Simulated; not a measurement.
# Cd2Se2, PBE: a self-consistent calculation at fixed positions

Program: an electronic-structure code (development build), plane waves with its own PAW datasets. The cell is strained, with displaced atoms. It was generated, and needn't be a real material.

## Input

Lengths are in Å, energies in eV and positions fractional. Keys for the starting density, mixing and convergence are left out.

```yaml
crystal:
  lattice:
    - [2.115907, 3.67326, -0.025557]
    - [-2.128921, 3.680774, -0.012814]
    - [-0.020797, -0.036155, 6.977737]
  atoms:
    - { symbol: Cd, position: [0.608161, 0.672339, 0.017079] }
    - { symbol: Cd, position: [0.355104, 0.344004, 0.488672] }
    - { symbol: Se, position: [0.666425, 0.68482, 0.349186] }
    - { symbol: Se, position: [0.324516, 0.461882, 0.866933] }
kpoints:
  mp_grid: { grid: [5, 5, 3], shift: [0.5, 0.5, 0.0] }
magnetization:
  spin_polarized: false
scf:
  occupations: { method: fermi_dirac }
  lower_state_search: "off"
hamiltonian:
  pseudopotentials: { kind: paw }
  xc: pbe
basis:
  ecutwfc: 420
```

## Result

- Free energy: -27447.3480 eV per cell, -6861.8370 eV per atom (its zero depends on the PAW datasets)
- Energy extrapolated to zero smearing: -27447.3479 eV per cell
- Valence electrons: 72
- k-points at the start of the run: 38
- Spin: not polarised

Electrons near each atom are the smooth valence density's integral over a sphere (radii in Å: Cd 1.40, Se 1.40). The spheres may overlap, only waves up to 11 Å⁻¹ are summed, and the values aren't ionic charges.

| Atom | Electrons |
|---|---|
| Cd 1 | 19.21 |
| Cd 2 | 18.76 |
| Se 3 | 15.26 |
| Se 4 | 15.47 |

Long-wave Fourier components of the smooth valence density, as its integral over the cell times exp(-iG·r), in electrons:

| h k l | d, Å | Re | Im |
|---|---|---|---|
| 0 0 1 | 6.977 | 1.26 | -4.24 |
| 0 1 0 | 3.682 | -32.3 | 9.13 |
| 1 1 0 | 3.677 | -12.1 | 1.66 |
| 1 0 0 | 3.671 | -32.6 | -2.79 |
| 0 0 2 | 3.489 | 23.8 | 22.2 |
| 1 1 -1 | 3.267 | 23.9 | -22.4 |
| 1 0 -1 | 3.263 | -18.2 | 4.67 |
| 0 1 -1 | 3.256 | -14.6 | 19.4 |
| 0 1 1 | 3.256 | 7.53 | 12.8 |
| 1 1 1 | 3.239 | -8.81 | -6.14 |
| 1 0 1 | 3.235 | 13.4 | 9.89 |
| 1 1 -2 | 2.544 | 1.81 | 4.63 |
| 1 0 -2 | 2.542 | -17.8 | 4.15 |
| 0 1 -2 | 2.533 | -7.34 | 10.5 |

This state isn't known to be the ground state.
